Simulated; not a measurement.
# Bi4I4S4, PBE: a self-consistent calculation at fixed positions

Program: an electronic-structure code (development build), plane waves with its own PAW datasets. The cell is strained, with displaced atoms. It was generated, and needn't be a real material.

## Input

Lengths are in Å, energies in eV and positions fractional. Keys for the starting density, mixing and convergence are left out.

```yaml
crystal:
  lattice:
    - [8.441053, -0.059657, 0.016544]
    - [-0.071574, 10.417854, -0.043537]
    - [0.008096, -0.017758, 4.210296]
  atoms:
    - { symbol: Bi, position: [0.129433, 0.139946, 0.185391] }
    - { symbol: Bi, position: [0.893624, 0.87538, 0.815214] }
    - { symbol: Bi, position: [0.659926, 0.368847, 0.225194] }
    - { symbol: Bi, position: [0.330978, 0.59181, 0.776482] }
    - { symbol: I, position: [0.471628, 0.81958, 0.28829] }
    - { symbol: I, position: [0.522159, 0.185097, 0.736311] }
    - { symbol: I, position: [0.955758, 0.663356, 0.205145] }
    - { symbol: I, position: [0.052985, 0.308425, 0.713815] }
    - { symbol: S, position: [0.827086, 0.028305, 0.360883] }
    - { symbol: S, position: [0.188404, 0.963655, 0.755234] }
    - { symbol: S, position: [0.308937, 0.451477, 0.226323] }
    - { symbol: S, position: [0.635116, 0.52985, 0.821067] }
kpoints:
  mp_grid: { grid: [2, 2, 4], shift: [0.0, 0.0, 0.5] }
magnetization:
  spin_polarized: false
scf:
  occupations: { method: fermi_dirac }
  lower_state_search: "off"
hamiltonian:
  pseudopotentials: { kind: paw }
  xc: pbe
basis:
  ecutwfc: 420
```

## Result

- Free energy: -83247.2733 eV per cell, -6937.2728 eV per atom (its zero depends on the PAW datasets)
- Energy extrapolated to zero smearing: -83247.2652 eV per cell
- Valence electrons: 152
- k-points at the start of the run: 8
- Spin: not polarised

Electrons near each atom are the smooth valence density's integral over a sphere (radii in Å: Bi 1.40, I 1.40, S 1.32). The spheres may overlap, only waves up to 11 Å⁻¹ are summed, and the values aren't ionic charges.

| Atom | Electrons |
|---|---|
| Bi 1 | 12.73 |
| Bi 2 | 12.72 |
| Bi 3 | 12.68 |
| Bi 4 | 12.73 |
| I 5 | 15.05 |
| I 6 | 15.08 |
| I 7 | 15.12 |
| I 8 | 15.18 |
| S 9 | 5.22 |
| S 10 | 5.23 |
| S 11 | 5.36 |
| S 12 | 5.35 |

Long-wave Fourier components of the smooth valence density, as its integral over the cell times exp(-iG·r), in electrons:

| h k l | d, Å | Re | Im |
|---|---|---|---|
| 0 1 0 | 10.417 | -3.11 | -5.24 |
| 1 0 0 | 8.440 | 3.90 | -4.51 |
| 1 -1 0 | 6.603 | 9.77 | 0.45 |
| 1 1 0 | 6.514 | 4.15 | 2.83 |
| 0 2 0 | 5.208 | -17.3 | 0.06 |
| 1 -2 0 | 4.460 | 14.9 | 1.54 |
| 1 2 0 | 4.405 | -17.4 | -4.60 |
| 2 0 0 | 4.220 | 28.6 | -1.82 |
| 0 0 1 | 4.210 | 7.95 | 0.93 |
| 2 -1 0 | 3.930 | 50.2 | -1.27 |
| 0 1 -1 | 3.915 | -18.3 | 2.24 |
| 2 1 0 | 3.893 | -34.8 | 3.37 |
| 0 1 1 | 3.892 | 10.5 | 5.67 |
| 1 0 1 | 3.773 | 13.8 | 0.28 |

This state isn't known to be the ground state.
